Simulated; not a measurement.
# VSmO3, r2SCANh: a self-consistent calculation at fixed positions

Program: an electronic-structure code (development build), plane waves with its own PAW datasets. The cell is a known structure type with other elements put in, at an estimated volume. It was generated, and needn't be a real material.

## Input

Lengths are in Å, energies in eV and positions fractional. Keys for the starting density, mixing and convergence are left out.

```yaml
crystal:
  lattice:
    - [3.854592, 0.0, 0.0]
    - [0.0, 3.854592, 0.0]
    - [0.0, 0.0, 3.854592]
  atoms:
    - { symbol: V, position: [0.5, 0.5, 0.5], spin: 2.0 }
    - { symbol: Sm, position: [0.0, 0.0, 0.0], spin: 5.0 }
    - { symbol: O, position: [0.5, 0.5, 0.0] }
    - { symbol: O, position: [0.0, 0.5, 0.5] }
    - { symbol: O, position: [0.5, 0.0, 0.5] }
kpoints:
  mp_grid: { grid: [5, 5, 5], shift: [0, 0, 0] }
magnetization:
  spin_polarized: true
scf:
  occupations: { method: fermi_dirac }
hamiltonian:
  pseudopotentials: { kind: paw }
  xc: r2scanh
basis:
  ecutwfc: 500
```

## Result

- Free energy: -12886.5285 eV per cell, -2577.3057 eV per atom (its zero depends on the PAW datasets)
- Energy extrapolated to zero smearing: -12886.5000 eV per cell
- Valence electrons: 47
- k-points at the start of the run: 10
- Spin: collinear
- Total spin moment of the cell: about 7.0 μB

Electrons near each atom are the smooth valence density's integral over a sphere (radii in Å: V 1.40, Sm 1.40, O 0.95). The spheres may overlap, only waves up to 11 Å⁻¹ are summed, and the values aren't ionic charges. The spin moments are the program's own, from other spheres that don't overlap.

| Atom | Electrons | Spin moment, μB |
|---|---|---|
| V 1 | 13.47 | 1.18 |
| Sm 2 | 13.57 | 5.43 |
| O 3 | 5.80 | -0.04 |
| O 4 | 5.81 | -0.01 |
| O 5 | 5.80 | -0.04 |

Long-wave Fourier components of the smooth valence density, as the integral over the cell of the density times exp(-iG·r), in electrons:

| h k l | d, Å | Re | Im |
|---|---|---|---|
| 0 0 1 | 3.855 | -4.07 | 0.00 |
| 0 1 0 | 3.855 | -4.07 | 0.00 |
| 1 0 0 | 3.855 | -4.04 | 0.00 |
| 0 1 1 | 2.726 | 11.3 | 0.00 |
| 0 1 -1 | 2.726 | 11.3 | 0.00 |
| 1 0 1 | 2.726 | 11.3 | 0.00 |
| 1 0 -1 | 2.726 | 11.3 | 0.00 |
| 1 1 0 | 2.726 | 11.3 | 0.00 |
| 1 -1 0 | 2.726 | 11.3 | 0.00 |
| 1 1 1 | 2.225 | 10.3 | 0.00 |
| 1 1 -1 | 2.225 | 10.2 | 0.00 |
| 1 -1 1 | 2.225 | 10.2 | 0.00 |
| 1 -1 -1 | 2.225 | 10.3 | 0.00 |
| 0 0 2 | 1.927 | 18.9 | 0.00 |

This state isn't known to be the ground state. A hybrid can settle in a wrong state on a partly filled d or f shell, so these values are doubtful.
